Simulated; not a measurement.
# PdF6Rb2N, r2SCAN: a self-consistent calculation at fixed positions

Program: an electronic-structure code (development build), plane waves with its own PAW datasets. The cell is a crystal's, with a point defect. It was generated, and needn't be a real material.

## Input

Lengths are in Å, energies in eV and positions fractional. Keys for the starting density, mixing and convergence are left out.

```yaml
crystal:
  lattice:
    - [-0.036226, 4.34466, 4.391515]
    - [4.556212, -0.002878, 4.358166]
    - [4.645481, 4.40058, -0.092147]
  atoms:
    - { symbol: Pd, position: [0.005746, 0.986246, 0.027227] }
    - { symbol: F, position: [0.774311, 0.182974, 0.219007] }
    - { symbol: F, position: [0.220757, 0.758091, 0.182336] }
    - { symbol: F, position: [0.214874, 0.757174, 0.796356] }
    - { symbol: F, position: [0.802639, 0.171523, 0.792889] }
    - { symbol: F, position: [0.20735, 0.228815, 0.788563] }
    - { symbol: F, position: [0.799181, 0.793686, 0.190068] }
    - { symbol: Rb, position: [0.264087, 0.247807, 0.254311] }
    - { symbol: Rb, position: [0.77374, 0.733058, 0.751497] }
    - { symbol: "N", position: [0.531015, 0.419262, 0.496535] }
kpoints:
  mp_grid: { grid: [4, 4, 4], shift: [0.0, 0.0, 0.0] }
magnetization:
  spin_polarized: false
scf:
  occupations: { method: fermi_dirac, width: 0.0922 }
  lower_state_search: "off"
hamiltonian:
  pseudopotentials: { kind: paw }
  xc: r2scan
basis:
  ecutwfc: 500
```

## Result

- Free energy: -18777.8749 eV per cell, -1877.7875 eV per atom (its zero depends on the PAW datasets)
- Energy extrapolated to zero smearing: -18777.7366 eV per cell
- Valence electrons: 83
- k-points at the start of the run: 36
- Spin: not polarised

Electrons near each atom are the smooth valence density's integral over a sphere (radii in Å: Pd 1.40, F 0.96, Rb 1.40, N 1.02). The spheres may overlap, only waves up to 11 Å⁻¹ are summed, and the values aren't ionic charges.

| Atom | Electrons |
|---|---|
| Pd 1 | 19.14 |
| F 2 | 6.76 |
| F 3 | 6.93 |
| F 4 | 6.65 |
| F 5 | 6.71 |
| F 6 | 6.68 |
| F 7 | 6.79 |
| Rb 8 | 7.44 |
| Rb 9 | 7.43 |
| N 10 | 4.02 |

Long-wave Fourier components of the smooth valence density, as its integral over the cell times exp(-iG·r), in electrons:

| h k l | d, Å | Re | Im |
|---|---|---|---|
| 0 0 1 | 5.249 | 21.9 | -1.98 |
| 1 0 0 | 5.161 | 20.5 | -0.04 |
| 0 1 0 | 5.115 | 19.5 | 0.33 |
| 1 1 1 | 5.108 | 21.2 | -1.51 |
| 0 1 1 | 4.617 | 19.1 | 2.47 |
| 1 1 0 | 4.419 | 19.7 | 8.31 |
| 1 0 1 | 4.374 | 20.7 | -1.54 |
| 1 0 -1 | 3.238 | 15.8 | -1.81 |
| 1 1 2 | 3.194 | 16.4 | -6.46 |
| 1 -1 0 | 3.157 | 14.6 | -0.10 |
| 1 2 1 | 3.150 | 13.3 | 4.22 |
| 0 1 -1 | 3.129 | 15.1 | 7.81 |
| 2 1 1 | 3.088 | 14.9 | -1.72 |
| 0 1 2 | 2.793 | 9.63 | -3.08 |

This state isn't known to be the ground state.
